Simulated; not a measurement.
# S, a composed functional: a self-consistent calculation at fixed positions

Program: an electronic-structure code (development build), plane waves with its own PAW datasets. The system is an isolated atom, molecule or cluster in a periodic box.

## Input

Lengths are in Å, energies in eV and positions fractional. Keys for the starting density, mixing and convergence are left out.

```yaml
crystal:
  lattice:
    - [10.304647, 0.0, 0.0]
    - [0.0, 10.189716, 0.0]
    - [0.0, 0.0, 9.791705]
  atoms:
    - { symbol: S, position: [0.716874, 0.911176, 0.269114] }
kpoints:
  mp_grid: { grid: [1, 1, 1], shift: [0.0, 0.0, 0.0] }
magnetization:
  spin_polarized: false
scf:
  occupations: { method: fermi_dirac, width: 0.0591 }
  lower_state_search: "off"
hamiltonian:
  pseudopotentials: { kind: paw }
  xc: { exchange: { b88: 0.23, slater: 0.77 }, correlation: pbesol }
basis:
  ecutwfc: 420
```

## Result

- Free energy: -862.8398 eV per cell, -862.8398 eV per atom (its zero depends on the PAW datasets)
- Energy extrapolated to zero smearing: -862.7269 eV per cell
- Valence electrons: 6
- k-points at the start of the run: 1
- Spin: not polarised

Electrons near each atom are the smooth valence density's integral over a sphere (radii in Å: S 1.32). The spheres may overlap, only waves up to 11 Å⁻¹ are summed, and the values aren't ionic charges.

| Atom | Electrons |
|---|---|
| S 1 | 4.68 |

Long-wave Fourier components of the smooth valence density, as its integral over the cell times exp(-iG·r), in electrons:

| h k l | d, Å | Re | Im |
|---|---|---|---|
| 1 0 0 | 10.305 | -1.15 | 5.43 |
| 0 1 0 | 10.190 | 4.70 | 2.93 |
| 0 0 1 | 9.792 | -0.66 | -5.46 |
| 1 1 0 | 7.245 | -3.55 | 3.69 |
| 1 -1 0 | 7.245 | 1.76 | 4.81 |
| 1 0 1 | 7.098 | 5.07 | 0.45 |
| 1 0 -1 | 7.098 | -4.82 | -1.64 |
| 0 1 1 | 7.060 | 2.15 | -4.60 |
| 0 1 -1 | 7.060 | -3.19 | 3.96 |
| 1 1 1 | 5.824 | 3.76 | 2.83 |
| 1 1 -1 | 5.824 | -2.98 | -3.65 |
| 1 -1 1 | 5.824 | 4.20 | -2.13 |
| 1 -1 -1 | 5.824 | -4.58 | 1.07 |
| 2 0 0 | 5.152 | -4.03 | -1.78 |

This state isn't known to be the ground state.
